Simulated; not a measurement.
# O12W2Si4V2, PBE +U: a self-consistent calculation at fixed positions

Program: an electronic-structure code (development build), plane waves with its own PAW datasets. The cell is a known structure type with other elements put in, at an estimated volume. It was generated, and needn't be a real material.

## Input

Lengths are in Å, energies in eV and positions fractional. Keys for the starting density, mixing and convergence are left out.

```yaml
crystal:
  lattice:
    - [3.67492282, 3.67492282, 7.34984563]
    - [-3.67492282, 3.67492282, 0.0]
    - [3.67492282, 3.67492282, 0.0]
  atoms:
    - { symbol: O, position: [0.0, 0.75, 0.25], spin: 0.0 }
    - { symbol: O, position: [0.5, 0.25, 0.25], spin: 0.0 }
    - { symbol: O, position: [0.0, 0.25, 0.25], spin: 0.0 }
    - { symbol: O, position: [0.5, 0.75, 0.25], spin: 0.0 }
    - { symbol: O, position: [0.0, 0.25, 0.75], spin: 0.0 }
    - { symbol: O, position: [0.5, 0.75, 0.75], spin: 0.0 }
    - { symbol: O, position: [0.0, 0.75, 0.75], spin: 0.0 }
    - { symbol: O, position: [0.5, 0.25, 0.75], spin: 0.0 }
    - { symbol: O, position: [0.25, 0.0, 0.75], spin: 0.0 }
    - { symbol: O, position: [0.75, 0.5, 0.75], spin: 0.0 }
    - { symbol: O, position: [0.25, 0.5, 0.25], spin: 0.0 }
    - { symbol: O, position: [0.75, 0.0, 0.25], spin: 0.0 }
    - { symbol: W, position: [0.0, 0.0, 0.0], spin: 1.0 }
    - { symbol: W, position: [0.5, 0.5, 0.0], spin: -1.0 }
    - { symbol: Si, position: [0.25, 0.0, 0.25], spin: 0.0 }
    - { symbol: Si, position: [0.75, 0.5, 0.25], spin: 0.0 }
    - { symbol: Si, position: [0.25, 0.5, 0.75], spin: 0.0 }
    - { symbol: Si, position: [0.75, 0.0, 0.75], spin: 0.0 }
    - { symbol: V, position: [0.0, 0.5, 0.5], spin: 2.0 }
    - { symbol: V, position: [0.5, 0.0, 0.5], spin: -2.0 }
kpoints:
  mp_grid: { grid: [3, 4, 4], shift: [0.5, 0.0, 0.5] }
magnetization:
  spin_polarized: true
scf:
  occupations: { method: fermi_dirac, width: 0.0116 }
hamiltonian:
  pseudopotentials: { kind: paw }
  xc: pbe
  hubbard:
    projectors: all-electron-ortho-atomic
    sites:
      - { species: V, l: d, u_eff: 4.13 }
      - { species: O, l: p, u_eff: 5.05 }
basis:
  ecutwfc: 420
```

## Result

- Free energy: -35904.5532 eV per cell, -1795.2277 eV per atom (its zero depends on the PAW datasets)
- Energy extrapolated to zero smearing: -35904.5525 eV per cell
- Valence electrons: 142
- k-points at the start of the run: 18
- Spin: collinear
- Total spin moment of the cell: about 0.0 μB

Electrons near each atom are the smooth valence density's integral over a sphere (radii in Å: O 0.95, W 1.40, Si 1.40, V 1.40). The spheres may overlap, only waves up to 11 Å⁻¹ are summed, and the values aren't ionic charges. The spin moments are the program's own, from other spheres that don't overlap.

| Atom | Electrons | Spin moment, μB |
|---|---|---|
| O 1 | 5.95 | -0.02 |
| O 2 | 5.95 | 0.02 |
| O 3 | 5.95 | -0.02 |
| O 4 | 5.95 | 0.02 |
| O 5 | 5.95 | -0.02 |
| O 6 | 5.95 | 0.02 |
| O 7 | 5.95 | -0.02 |
| O 8 | 5.95 | 0.02 |
| O 9 | 5.95 | 0.03 |
| O 10 | 5.95 | -0.03 |
| O 11 | 5.95 | -0.03 |
| O 12 | 5.95 | 0.03 |
| W 13 | 14.54 | 0.05 |
| W 14 | 14.54 | -0.05 |
| Si 15 | 2.57 | 0.00 |
| Si 16 | 2.57 | 0.00 |
| Si 17 | 2.57 | 0.00 |
| Si 18 | 2.57 | 0.00 |
| V 19 | 14.49 | 1.35 |
| V 20 | 14.49 | -1.35 |

Long-wave Fourier components of the smooth valence density, as its integral over the cell times exp(-iG·r), in electrons:

| h k l | d, Å | Re | Im |
|---|---|---|---|
| 0 0 1 | 4.243 | -0.87 | 0.00 |
| 1 1 0 | 4.243 | -0.87 | 0.00 |
| 1 -1 0 | 4.243 | -0.87 | 0.00 |
| 2 0 1 | 4.243 | -0.86 | 0.00 |
| 1 1 1 | 3.675 | 50.2 | 0.00 |
| 1 -1 1 | 3.675 | 50.2 | 0.00 |
| 2 0 0 | 3.675 | 50.2 | 0.00 |
| 0 2 0 | 2.599 | 12.6 | 0.00 |
| 2 0 2 | 2.599 | 12.7 | 0.00 |
| 1 1 -1 | 2.599 | 12.6 | 0.00 |
| 1 -1 -1 | 2.599 | 12.6 | 0.00 |
| 3 1 1 | 2.599 | 12.6 | 0.00 |
| 3 -1 1 | 2.599 | 12.6 | 0.00 |
| 0 2 1 | 2.216 | -3.41 | 0.00 |

This state isn't known to be the ground state.
